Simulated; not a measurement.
# Si2Mg3, a composed functional: a self-consistent calculation at fixed positions

Program: an electronic-structure code (development build), plane waves with its own PAW datasets. The cell is a crystal's, with a point defect. It was generated, and needn't be a real material.

## Input

Lengths are in Å, energies in eV and positions fractional. Keys for the starting density, mixing and convergence are left out.

```yaml
crystal:
  lattice:
    - [-3.147974, -0.001832, 3.142579]
    - [3.15093, 0.005168, 3.145535]
    - [0.007, 6.291551, 0.003337]
  atoms:
    - { symbol: Si, position: [0.950263, 0.995506, 0.993431] }
    - { symbol: Si, position: [0.478852, 0.519305, 0.502225] }
    - { symbol: Mg, position: [0.481853, 0.96415, 0.763187] }
    - { symbol: Mg, position: [0.996215, 0.482534, 0.758712] }
    - { symbol: Mg, position: [0.490069, 0.022366, 0.242433] }
kpoints:
  mp_grid: { grid: [4, 4, 3], shift: [0.0, 0.5, 0.5] }
magnetization:
  spin_polarized: false
scf:
  occupations: { method: methfessel_paxton, width: 0.1271 }
  lower_state_search: "off"
hamiltonian:
  pseudopotentials: { kind: paw }
  xc: { exchange: b88, correlation: lda }
basis:
  ecutwfc: 420
```

## Result

- Free energy: -7120.1878 eV per cell, -1424.0376 eV per atom (its zero depends on the PAW datasets)
- Energy extrapolated to zero smearing: -7120.1881 eV per cell
- Valence electrons: 38
- k-points at the start of the run: 24
- Spin: not polarised

Electrons near each atom are the smooth valence density's integral over a sphere (radii in Å: Si 1.40, Mg 1.40). The spheres may overlap, only waves up to 11 Å⁻¹ are summed, and the values aren't ionic charges.

| Atom | Electrons |
|---|---|
| Si 1 | 3.31 |
| Si 2 | 3.19 |
| Mg 3 | 9.05 |
| Mg 4 | 9.00 |
| Mg 5 | 8.89 |

Long-wave Fourier components of the smooth valence density, as its integral over the cell times exp(-iG·r), in electrons:

| h k l | d, Å | Re | Im |
|---|---|---|---|
| 0 0 1 | 6.292 | 1.67 | 9.11 |
| 0 1 0 | 4.452 | 8.00 | 0.16 |
| 1 0 0 | 4.448 | -8.19 | -0.80 |
| 0 1 1 | 3.638 | 2.14 | -7.77 |
| 1 0 -1 | 3.633 | 2.68 | -6.99 |
| 1 0 1 | 3.631 | 3.09 | 8.44 |
| 0 1 -1 | 3.630 | 6.04 | 7.51 |
| 1 -1 0 | 3.149 | -19.0 | 0.70 |
| 0 0 2 | 3.146 | -19.0 | 1.38 |
| 1 1 0 | 3.144 | -18.7 | -2.35 |
| 1 -1 -1 | 2.819 | 1.51 | 6.91 |
| 1 -1 1 | 2.814 | -4.05 | -6.77 |
| 1 1 1 | 2.814 | 2.43 | -6.24 |
| 1 1 -1 | 2.811 | -5.01 | 6.41 |

This state isn't known to be the ground state.
